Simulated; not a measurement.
# Y2Rh6B2, PBE: a self-consistent calculation at fixed positions

Program: an electronic-structure code (development build), plane waves with its own PAW datasets. The cell is strained, with displaced atoms. It was generated, and needn't be a real material.

## Input

Lengths are in Å, energies in eV and positions fractional. Keys for the starting density, mixing and convergence are left out.

```yaml
crystal:
  lattice:
    - [8.285345, 0.144433, -0.032797]
    - [0.072217, 4.078367, 0.005643]
    - [-0.016399, 0.005643, 4.173446]
  atoms:
    - { symbol: "Y", position: [0.015353, 0.028734, 0.016772] }
    - { symbol: "Y", position: [0.496948, 0.989035, 0.011044] }
    - { symbol: Rh, position: [0.987676, 0.507237, 0.463515] }
    - { symbol: Rh, position: [0.52394, 0.459956, 0.521625] }
    - { symbol: Rh, position: [0.251465, 0.969956, 0.493922] }
    - { symbol: Rh, position: [0.759591, 0.014238, 0.53231] }
    - { symbol: Rh, position: [0.256784, 0.496384, 0.999018] }
    - { symbol: Rh, position: [0.760229, 0.483197, 0.016893] }
    - { symbol: B, position: [0.256047, 0.541741, 0.483372] }
    - { symbol: B, position: [0.749954, 0.512502, 0.478133] }
kpoints:
  mp_grid: { grid: [2, 5, 4], shift: [0.5, 0.5, 0.0] }
magnetization:
  spin_polarized: false
scf:
  occupations: { method: fermi_dirac }
  lower_state_search: "off"
hamiltonian:
  pseudopotentials: { kind: paw }
  xc: pbe
basis:
  ecutwfc: 420
```

## Result

- Free energy: -46432.2274 eV per cell, -4643.2227 eV per atom (its zero depends on the PAW datasets)
- Energy extrapolated to zero smearing: -46432.1173 eV per cell
- Valence electrons: 130
- k-points at the start of the run: 20
- Spin: not polarised

Electrons near each atom are the smooth valence density's integral over a sphere (radii in Å: Y 1.40, Rh 1.40, B 1.15). The spheres may overlap, only waves up to 11 Å⁻¹ are summed, and the values aren't ionic charges.

| Atom | Electrons |
|---|---|
| Y 1 | 9.14 |
| Y 2 | 9.06 |
| Rh 3 | 16.61 |
| Rh 4 | 16.64 |
| Rh 5 | 16.76 |
| Rh 6 | 16.61 |
| Rh 7 | 16.56 |
| Rh 8 | 16.61 |
| B 9 | 3.76 |
| B 10 | 3.96 |

Long-wave Fourier components of the smooth valence density, as its integral over the cell times exp(-iG·r), in electrons:

| h k l | d, Å | Re | Im |
|---|---|---|---|
| 1 0 0 | 8.281 | 1.15 | 2.46 |
| 0 0 1 | 4.173 | -15.4 | -2.16 |
| 2 0 0 | 4.141 | -16.6 | 1.82 |
| 0 1 0 | 4.077 | -15.7 | -3.16 |
| 1 0 -1 | 3.739 | 1.43 | 1.29 |
| 1 0 1 | 3.715 | -1.84 | -8.09 |
| 1 1 0 | 3.709 | 5.03 | -1.54 |
| 1 -1 0 | 3.607 | -5.23 | -5.14 |
| 2 1 0 | 2.957 | -8.21 | -3.09 |
| 2 0 -1 | 2.951 | -8.12 | 3.66 |
| 2 0 1 | 2.928 | -6.88 | -0.72 |
| 0 1 1 | 2.920 | -7.91 | 1.88 |
| 0 1 -1 | 2.912 | -9.11 | -4.57 |
| 2 -1 0 | 2.855 | -6.53 | 2.51 |

This state isn't known to be the ground state.
